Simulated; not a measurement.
# Cd2Na2O6, HSE06: a self-consistent calculation at fixed positions

Program: an electronic-structure code (development build), plane waves with its own PAW datasets. The cell is a known structure type with other elements put in, at an estimated volume. It was generated, and needn't be a real material.

## Input

Lengths are in Å, energies in eV and positions fractional. Keys for the starting density, mixing and convergence are left out.

```yaml
crystal:
  lattice:
    - [2.905041, 5.031677, 0.0]
    - [-2.905041, 5.031677, 0.0]
    - [-2.905041, 1.677222, 5.326038]
  atoms:
    - { symbol: Cd, position: [0.35412, 0.29176, 0.06236] }
    - { symbol: Cd, position: [0.64588, 0.70824, 0.93764] }
    - { symbol: Na, position: [0.14523, 0.70954, 0.43569] }
    - { symbol: Na, position: [0.85477, 0.29046, 0.56431] }
    - { symbol: O, position: [0.55162, 0.17986, 0.75906] }
    - { symbol: O, position: [0.26852, 0.79256, 0.75906] }
    - { symbol: O, position: [0.93892, 0.50946, 0.75906] }
    - { symbol: O, position: [0.44838, 0.82014, 0.24094] }
    - { symbol: O, position: [0.73148, 0.20744, 0.24094] }
    - { symbol: O, position: [0.06108, 0.49054, 0.24094] }
kpoints:
  mp_grid: { grid: [2, 3, 2], shift: [0, 0, 0] }
magnetization:
  spin_polarized: false
scf:
  occupations: { method: fermi_dirac, width: 0.0428 }
hamiltonian:
  pseudopotentials: { kind: paw }
  xc: hse06
basis:
  ecutwfc: 420
```

## Result

The hybrid ran on the mesh above. Its free energy and density were then corrected to a 4×4×4 mesh, by adding the change that a PBE run showed between the two meshes.

- Free energy: -22874.0803 eV per cell, -2287.4080 eV per atom (its zero depends on the PAW datasets)
- Valence electrons: 94
- k-points at the start of the run: 8
- Spin: not polarised

Electrons near each atom are the smooth valence density's integral over a sphere (radii in Å: Cd 1.40, Na 1.40, O 0.95). The spheres may overlap, only waves up to 11 Å⁻¹ are summed, and the values aren't ionic charges.

| Atom | Electrons |
|---|---|
| Cd 1 | 18.67 |
| Cd 2 | 18.67 |
| Na 3 | 8.38 |
| Na 4 | 8.38 |
| O 5 | 5.39 |
| O 6 | 5.39 |
| O 7 | 5.39 |
| O 8 | 5.39 |
| O 9 | 5.39 |
| O 10 | 5.39 |

Long-wave Fourier components of the smooth valence density, as its integral over the cell times exp(-iG·r), in electrons:

| h k l | d, Å | Re | Im |
|---|---|---|---|
| 0 0 1 | 5.326 | 19.0 | 0.00 |
| 1 0 0 | 4.799 | -12.2 | 0.00 |
| 1 1 0 | 4.799 | -12.2 | 0.00 |
| 0 1 1 | 4.799 | -12.1 | 0.00 |
| 0 1 0 | 4.258 | -15.2 | 0.00 |
| 1 0 -1 | 4.258 | -15.2 | 0.00 |
| 1 1 1 | 4.258 | -15.2 | 0.00 |
| 1 1 -1 | 3.128 | -33.0 | 0.00 |
| 0 1 2 | 3.128 | -32.9 | 0.00 |
| 1 0 1 | 3.128 | -32.8 | 0.00 |
| 1 2 1 | 2.905 | 26.8 | 0.00 |
| 1 -1 -1 | 2.905 | 26.9 | 0.00 |
| 2 1 0 | 2.905 | 26.8 | 0.00 |
| 0 1 -1 | 2.698 | 2.26 | 0.00 |

This state isn't known to be the ground state.
